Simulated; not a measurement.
# La4Bi2Zn10, PBE: a self-consistent calculation at fixed positions

Program: an electronic-structure code (development build), plane waves with its own PAW datasets. The cell is disordered. It was generated, and needn't be a real material.

## Input

Lengths are in Å, energies in eV and positions fractional. Keys for the starting density, mixing and convergence are left out.

```yaml
crystal:
  lattice:
    - [6.094013, 0.042512, 0.944675]
    - [1.182453, 7.134656, 0.547033]
    - [-1.075923, -0.040018, 8.043789]
  atoms:
    - { symbol: La, position: [0.849438, 0.640564, 0.804181] }
    - { symbol: La, position: [0.898532, 0.91151, 0.441632] }
    - { symbol: La, position: [0.451665, 0.673295, 0.494948] }
    - { symbol: La, position: [0.173344, 0.991218, 0.798325] }
    - { symbol: Bi, position: [0.578319, 0.577233, 0.127908] }
    - { symbol: Bi, position: [0.853107, 0.300029, 0.590371] }
    - { symbol: Zn, position: [0.105387, 0.087621, 0.152289] }
    - { symbol: Zn, position: [0.346157, 0.329165, 0.672539] }
    - { symbol: Zn, position: [0.158172, 0.696531, 0.178664] }
    - { symbol: Zn, position: [0.18905, 0.345348, 0.968639] }
    - { symbol: Zn, position: [0.378211, 0.590758, 0.84959] }
    - { symbol: Zn, position: [0.446821, 0.031619, 0.30771] }
    - { symbol: Zn, position: [0.709738, 0.217601, 0.185041] }
    - { symbol: Zn, position: [0.826062, 0.908163, 0.067906] }
    - { symbol: Zn, position: [0.272705, 0.351314, 0.371783] }
    - { symbol: Zn, position: [0.897707, 0.526801, 0.335881] }
kpoints:
  mp_grid: { grid: [3, 3, 3], shift: [0.0, 0.5, 0.5] }
magnetization:
  spin_polarized: false
scf:
  occupations: { method: fermi_dirac }
  lower_state_search: "off"
hamiltonian:
  pseudopotentials: { kind: paw }
  xc: pbe
basis:
  ecutwfc: 420
```

## Result

- Free energy: -82981.6078 eV per cell, -5186.3505 eV per atom (its zero depends on the PAW datasets)
- Energy extrapolated to zero smearing: -82981.4420 eV per cell
- Valence electrons: 194
- k-points at the start of the run: 14
- Spin: not polarised

Electrons near each atom are the smooth valence density's integral over a sphere (radii in Å: La 1.40, Bi 1.40, Zn 1.40). The spheres may overlap, only waves up to 11 Å⁻¹ are summed, and the values aren't ionic charges.

| Atom | Electrons |
|---|---|
| La 1 | 8.36 |
| La 2 | 8.41 |
| La 3 | 8.41 |
| La 4 | 8.33 |
| Bi 5 | 13.18 |
| Bi 6 | 13.06 |
| Zn 7 | 11.50 |
| Zn 8 | 11.33 |
| Zn 9 | 11.43 |
| Zn 10 | 11.33 |
| Zn 11 | 11.56 |
| Zn 12 | 11.39 |
| Zn 13 | 11.39 |
| Zn 14 | 11.40 |
| Zn 15 | 11.33 |
| Zn 16 | 11.52 |

Long-wave Fourier components of the smooth valence density, as its integral over the cell times exp(-iG·r), in electrons:

| h k l | d, Å | Re | Im |
|---|---|---|---|
| 0 0 1 | 8.105 | 6.76 | -29.9 |
| 0 1 0 | 7.128 | -19.2 | -8.73 |
| 1 0 0 | 6.066 | 7.67 | -12.1 |
| 0 1 1 | 5.477 | 5.80 | -0.73 |
| 0 1 -1 | 5.236 | 1.88 | 24.9 |
| 1 1 0 | 5.090 | 4.35 | 3.67 |
| 1 0 1 | 4.886 | 14.8 | -7.75 |
| 1 0 -1 | 4.828 | -6.97 | -2.89 |
| 1 1 1 | 4.396 | 13.2 | 7.14 |
| 1 -1 0 | 4.259 | 22.3 | 8.55 |
| 1 1 -1 | 4.230 | 5.94 | 1.30 |
| 0 0 2 | 4.053 | -16.5 | -9.22 |
| 1 -1 -1 | 3.799 | 25.4 | -7.53 |
| 1 -1 1 | 3.742 | 8.91 | 19.7 |

This state isn't known to be the ground state.
